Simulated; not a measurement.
# MnO2H2, PBE with spin-orbit coupling: a self-consistent calculation at fixed positions

Program: an electronic-structure code (development build), plane waves with its own PAW datasets. The cell is strained, with displaced atoms. It was generated, and needn't be a real material.

## Input

Lengths are in Å, energies in eV and positions fractional. Keys for the starting density, mixing and convergence are left out.

```yaml
crystal:
  lattice:
    - [1.656589, 2.847441, -0.001727]
    - [-1.614312, 2.823033, -0.019561]
    - [0.024583, -0.016942, 4.559686]
  atoms:
    - { symbol: Mn, position: [0.003285, 0.002898, 0.996675], spin: 4.5, spin_axis: [0.00539, -0.00372, 0.99998] }
    - { symbol: O, position: [0.327389, 0.341192, 0.21932] }
    - { symbol: O, position: [0.67965, 0.676425, 0.781034] }
    - { symbol: H, position: [0.320654, 0.338443, 0.442022] }
    - { symbol: H, position: [0.67327, 0.6682, 0.562415] }
kpoints:
  mp_grid: { grid: [6, 6, 4], shift: [0.0, 0.0, 0.0] }
magnetization:
  noncollinear: true
  spin_orbit: true
scf:
  occupations: { method: fermi_dirac }
hamiltonian:
  pseudopotentials: { kind: paw_fr }
  xc: pbe
basis:
  ecutwfc: 420
```

## Result

- Free energy: -5065.9413 eV per cell, -1013.1883 eV per atom (its zero depends on the PAW datasets)
- Energy extrapolated to zero smearing: -5065.9395 eV per cell
- Valence electrons: 29
- k-points at the start of the run: 144
- Spin: spinor wavefunctions
- Total spin moment of the cell: about (0.0, 0.0, 5.0) μB

Electrons near each atom are the smooth valence density's integral over a sphere (radii in Å: Mn 1.40, O 0.95, H 0.66). The spheres may overlap, only waves up to 11 Å⁻¹ are summed, and the values aren't ionic charges. The spin moments are the program's own, under a smooth weight round each atom that overlaps its neighbours', so an atom can show some of a neighbour's spin and they needn't add up to the total.

| Atom | Electrons | Spin moment (x, y, z), μB |
|---|---|---|
| Mn 1 | 14.34 | 0.02, -0.02, 4.21 |
| O 2 | 5.83 | 0.00, 0.00, 0.43 |
| O 3 | 5.86 | 0.00, 0.00, 0.45 |
| H 4 | 0.94 | 0.00, 0.00, 0.12 |
| H 5 | 0.98 | 0.00, 0.00, 0.12 |

Long-wave Fourier components of the smooth valence density, as its integral over the cell times exp(-iG·r), in electrons:

| h k l | d, Å | Re | Im |
|---|---|---|---|
| 0 0 1 | 4.559 | 13.2 | 0.27 |
| 1 0 0 | 2.852 | 5.71 | -0.12 |
| 1 1 0 | 2.835 | 4.67 | -0.02 |
| 0 1 0 | 2.815 | 5.22 | 0.07 |
| 1 0 1 | 2.424 | 1.72 | 0.17 |
| 1 1 -1 | 2.416 | 2.13 | 0.00 |
| 1 0 -1 | 2.411 | 15.6 | -0.48 |
| 0 1 -1 | 2.409 | 15.4 | -0.67 |
| 1 1 1 | 2.399 | 15.0 | -0.60 |
| 0 1 1 | 2.381 | 1.92 | 0.42 |
| 0 0 2 | 2.280 | 2.37 | 0.36 |
| 1 0 2 | 1.786 | 7.36 | 0.13 |
| 1 1 -2 | 1.783 | 7.90 | -0.62 |
| 0 1 -2 | 1.783 | 10.2 | -0.63 |

This state isn't known to be the ground state.
